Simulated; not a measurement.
# F6YEr2Na, a composed functional: a self-consistent calculation at fixed positions

Program: an electronic-structure code (development build), plane waves with its own PAW datasets. The cell is a slab in vacuum. It was generated, and needn't be a real material.

## Input

Lengths are in Å, energies in eV and positions fractional. Keys for the starting density, mixing and convergence are left out.

```yaml
crystal:
  lattice:
    - [5.992166, 0.0, 0.0]
    - [2.939426, -5.203093, 0.0]
    - [0.0, 0.0, 20.72154655]
  atoms:
    - { symbol: F, position: [0.198943, 0.708071, 0.41522944] }
    - { symbol: F, position: [0.205777, 0.212149, 0.41471459] }
    - { symbol: F, position: [0.552544, 0.052906, 0.52975554] }
    - { symbol: F, position: [0.558225, 0.518177, 0.53387134] }
    - { symbol: F, position: [0.039299, 0.521027, 0.53136855] }
    - { symbol: F, position: [0.704234, 0.188779, 0.41020104] }
    - { symbol: "Y", position: [0.698775, 0.715261, 0.58979896] }
    - { symbol: Er, position: [0.730008, 0.699982, 0.41744857] }
    - { symbol: Er, position: [0.050676, 0.024636, 0.5260101] }
    - { symbol: Na, position: [0.365176, 0.374251, 0.47614591] }
kpoints:
  mp_grid: { grid: [4, 4, 1], shift: [0.0, 0.0, 0.0] }
magnetization:
  spin_polarized: false
scf:
  occupations: { method: fermi_dirac }
  lower_state_search: "off"
hamiltonian:
  pseudopotentials: { kind: paw }
  xc:
    exchange: { pbe: { weight: 1.0, kappa: 0.692, mu: 0.2181 } }
    correlation: pbe
efield:
  axis: 3
  dipole_correction: true
basis:
  ecutwfc: 420
```

## Result

- Free energy: -34346.6475 eV per cell, -3434.6648 eV per atom (its zero depends on the PAW datasets)
- Energy extrapolated to zero smearing: -34346.0598 eV per cell
- Valence electrons: 106
- k-points at the start of the run: 10
- Spin: not polarised

Electrons near each atom are the smooth valence density's integral over a sphere (radii in Å: F 0.96, Y 1.40, Er 1.40, Na 1.40). The spheres may overlap, only waves up to 11 Å⁻¹ are summed, and the values aren't ionic charges.

| Atom | Electrons |
|---|---|
| F 1 | 6.63 |
| F 2 | 6.64 |
| F 3 | 6.70 |
| F 4 | 6.70 |
| F 5 | 6.70 |
| F 6 | 6.63 |
| Y 7 | 8.91 |
| Er 8 | 19.75 |
| Er 9 | 19.83 |
| Na 10 | 9.00 |

Long-wave Fourier components of the smooth valence density, as its integral over the cell times exp(-iG·r), in electrons:

| h k l | d, Å | Re | Im |
|---|---|---|---|
| 0 0 1 | 20.721 | -96.6 | -9.57 |
| 0 0 2 | 10.361 | 71.6 | 15.3 |
| 0 0 3 | 6.907 | -39.4 | -14.2 |
| 1 0 0 | 5.217 | 3.79 | 10.3 |
| 0 1 0 | 5.203 | 1.06 | 9.84 |
| 0 0 4 | 5.180 | 9.38 | 5.61 |
| 1 1 0 | 5.168 | -7.67 | -4.41 |
| 1 0 1 | 5.059 | -2.61 | -6.33 |
| 1 0 -1 | 5.059 | -5.49 | -8.93 |
| 0 1 1 | 5.046 | -0.81 | -4.44 |
| 0 1 -1 | 5.046 | -2.35 | -10.3 |
| 1 1 1 | 5.015 | 8.10 | 7.18 |
| 1 1 -1 | 5.015 | 2.68 | -0.35 |
| 1 0 2 | 4.660 | 2.17 | -2.21 |

This state isn't known to be the ground state.
